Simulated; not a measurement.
# YV2O8K3, BLYP +U: a self-consistent calculation at fixed positions

Program: an electronic-structure code (development build), plane waves with its own PAW datasets. The cell is strained, with displaced atoms. It was generated, and needn't be a real material.

## Input

Lengths are in Å, energies in eV and positions fractional. Keys for the starting density, mixing and convergence are left out.

```yaml
crystal:
  lattice:
    - [5.9525688, 0.00241442, 0.01438554]
    - [-2.97419345, 5.14450255, -0.01565695]
    - [0.01863752, -0.0126624, 7.77350086]
  atoms:
    - { symbol: "Y", position: [0.99681005, 0.0005111, 0.49447585] }
    - { symbol: V, position: [0.66279447, 0.32976102, 0.75041555], spin: 2.0 }
    - { symbol: V, position: [0.33653007, 0.66658501, 0.25087198], spin: 2.0 }
    - { symbol: O, position: [0.66613936, 0.33116243, 0.95880183] }
    - { symbol: O, position: [0.32852694, 0.66354472, 0.03894493] }
    - { symbol: O, position: [0.35217638, 0.17571605, 0.67245266] }
    - { symbol: O, position: [0.82384541, 0.17243161, 0.67302738] }
    - { symbol: O, position: [0.83003504, 0.65569308, 0.67203631] }
    - { symbol: O, position: [0.17432608, 0.34922874, 0.32521272] }
    - { symbol: O, position: [0.17094613, 0.818144, 0.32759144] }
    - { symbol: O, position: [0.64869088, 0.82183312, 0.32926799] }
    - { symbol: K, position: [0.67417436, 0.33591046, 0.29569823] }
    - { symbol: K, position: [0.33751128, 0.6750771, 0.70654721] }
    - { symbol: K, position: [0.98990897, 0.00194032, 0.99917695] }
kpoints:
  mp_grid: { grid: [4, 4, 3], shift: [0.0, 0.0, 0.0] }
magnetization:
  spin_polarized: true
scf:
  occupations: { method: fermi_dirac, width: 0.0429 }
hamiltonian:
  pseudopotentials: { kind: paw }
  xc: blyp
  hubbard:
    projectors: all-electron-ortho-atomic
    sites: [{ species: V, l: d, u_eff: 2.44 }]
total_charge: 1
basis:
  ecutwfc: 420
```

## Result

- Free energy: -18901.6924 eV per cell, -1350.1209 eV per atom (its zero depends on the PAW datasets)
- Energy extrapolated to zero smearing: -18901.6666 eV per cell
- Valence electrons: 111
- k-points at the start of the run: 26
- Spin: collinear
- Total spin moment of the cell: about -1.0 μB

Electrons near each atom are the smooth valence density's integral over a sphere (radii in Å: Y 1.40, V 1.40, O 0.95, K 1.40). The spheres may overlap, only waves up to 11 Å⁻¹ are summed, and the values aren't ionic charges. The spin moments are the program's own, from other spheres that don't overlap.

| Atom | Electrons | Spin moment, μB |
|---|---|---|
| Y 1 | 8.99 | 0.00 |
| V 2 | 14.78 | 0.05 |
| V 3 | 14.80 | 0.04 |
| O 4 | 5.69 | -0.13 |
| O 5 | 5.66 | -0.15 |
| O 6 | 5.70 | -0.09 |
| O 7 | 5.69 | -0.11 |
| O 8 | 5.65 | -0.16 |
| O 9 | 5.71 | -0.09 |
| O 10 | 5.70 | -0.11 |
| O 11 | 5.73 | -0.06 |
| K 12 | 7.83 | 0.00 |
| K 13 | 7.83 | 0.00 |
| K 14 | 7.77 | 0.00 |

Long-wave Fourier components of the smooth valence density, as its integral over the cell times exp(-iG·r), in electrons:

| h k l | d, Å | Re | Im |
|---|---|---|---|
| 0 0 1 | 7.773 | -11.0 | -0.17 |
| 1 0 0 | 5.154 | -4.59 | 0.78 |
| 1 -1 0 | 5.151 | -4.88 | 0.89 |
| 0 1 0 | 5.146 | -4.28 | 0.20 |
| 1 -1 1 | 4.305 | 12.4 | -0.03 |
| 1 0 1 | 4.301 | -23.1 | -0.84 |
| 0 1 -1 | 4.297 | -23.5 | -1.27 |
| 1 0 -1 | 4.291 | 12.0 | 0.78 |
| 0 1 1 | 4.284 | 12.0 | 0.39 |
| 1 -1 -1 | 4.282 | -23.7 | 0.76 |
| 0 0 2 | 3.887 | -24.9 | 0.94 |
| 1 -1 2 | 3.111 | 18.7 | 0.52 |
| 1 0 2 | 3.107 | 16.4 | 0.72 |
| 0 1 -2 | 3.106 | 16.3 | -0.01 |

This state isn't known to be the ground state.
